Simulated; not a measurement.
# As2Sb2Na4, a composed functional: a self-consistent calculation at fixed positions

Program: an electronic-structure code (development build), plane waves with its own PAW datasets. The cell is a known structure type with other elements put in, then strained and with its atoms displaced. It was generated, and needn't be a real material.

## Input

Lengths are in Å, energies in eV and positions fractional. Keys for the starting density, mixing and convergence are left out.

```yaml
crystal:
  lattice:
    - [4.90024, 3.848238, 0.001979]
    - [4.753919, -3.668694, 0.031047]
    - [-0.020789, 0.022452, -5.83042]
  atoms:
    - { symbol: As, position: [0.133745, 0.828997, 0.804922] }
    - { symbol: As, position: [0.828548, 0.139907, 0.253825] }
    - { symbol: Sb, position: [0.491747, 0.465547, 0.005135] }
    - { symbol: Sb, position: [0.489617, 0.463575, 0.484158] }
    - { symbol: Na, position: [0.632827, 0.990697, 0.784675] }
    - { symbol: Na, position: [0.352493, 0.975096, 0.296993] }
    - { symbol: Na, position: [0.0004, 0.656317, 0.30789] }
    - { symbol: Na, position: [0.99354, 0.341225, 0.708306] }
kpoints:
  mp_grid: { grid: [2, 2, 2], shift: [0, 0, 0] }
magnetization:
  spin_polarized: false
scf:
  occupations: { method: methfessel_paxton, width: 0.0565 }
hamiltonian:
  pseudopotentials: { kind: paw }
  xc:
    exchange: pbe
    correlation: pbe
    exx: { coeff: 0.128, omega: 0.201 }
basis:
  ecutwfc: 420
```

## Result

The hybrid ran on the mesh above. Its free energy and density were then corrected to a 3×3×3 mesh, by adding the change that a PBE run showed between the two meshes.

- Free energy: -28633.4312 eV per cell, -3579.1789 eV per atom (its zero depends on the PAW datasets)
- Valence electrons: 96
- k-points at the start of the run: 8
- Spin: not polarised

Electrons near each atom are the smooth valence density's integral over a sphere (radii in Å: As 1.40, Sb 1.40, Na 1.40). The spheres may overlap, only waves up to 11 Å⁻¹ are summed, and the values aren't ionic charges.

| Atom | Electrons |
|---|---|
| As 1 | 13.82 |
| As 2 | 13.88 |
| Sb 3 | 13.06 |
| Sb 4 | 13.11 |
| Na 5 | 8.25 |
| Na 6 | 8.23 |
| Na 7 | 8.26 |
| Na 8 | 8.24 |

Long-wave Fourier components of the smooth valence density, as its integral over the cell times exp(-iG·r), in electrons:

| h k l | d, Å | Re | Im |
|---|---|---|---|
| 1 0 0 | 6.040 | -4.37 | 0.13 |
| 0 0 1 | 5.830 | -1.28 | -2.02 |
| 0 1 0 | 5.821 | -2.75 | -2.50 |
| 1 1 0 | 4.824 | 30.3 | 10.4 |
| 1 0 1 | 4.199 | 5.79 | 2.66 |
| 1 0 -1 | 4.191 | -9.42 | -3.25 |
| 0 1 -1 | 4.141 | 10.7 | 3.75 |
| 0 1 1 | 4.098 | -3.31 | 2.41 |
| 1 -1 0 | 3.756 | -5.27 | -3.08 |
| 1 1 -1 | 3.730 | 5.06 | 6.64 |
| 1 1 1 | 3.704 | 6.47 | -0.65 |
| 1 -1 1 | 3.169 | 0.30 | -0.85 |
| 1 -1 -1 | 3.146 | 3.15 | -0.17 |
| 2 0 0 | 3.020 | 21.8 | 0.73 |

This state isn't known to be the ground state.
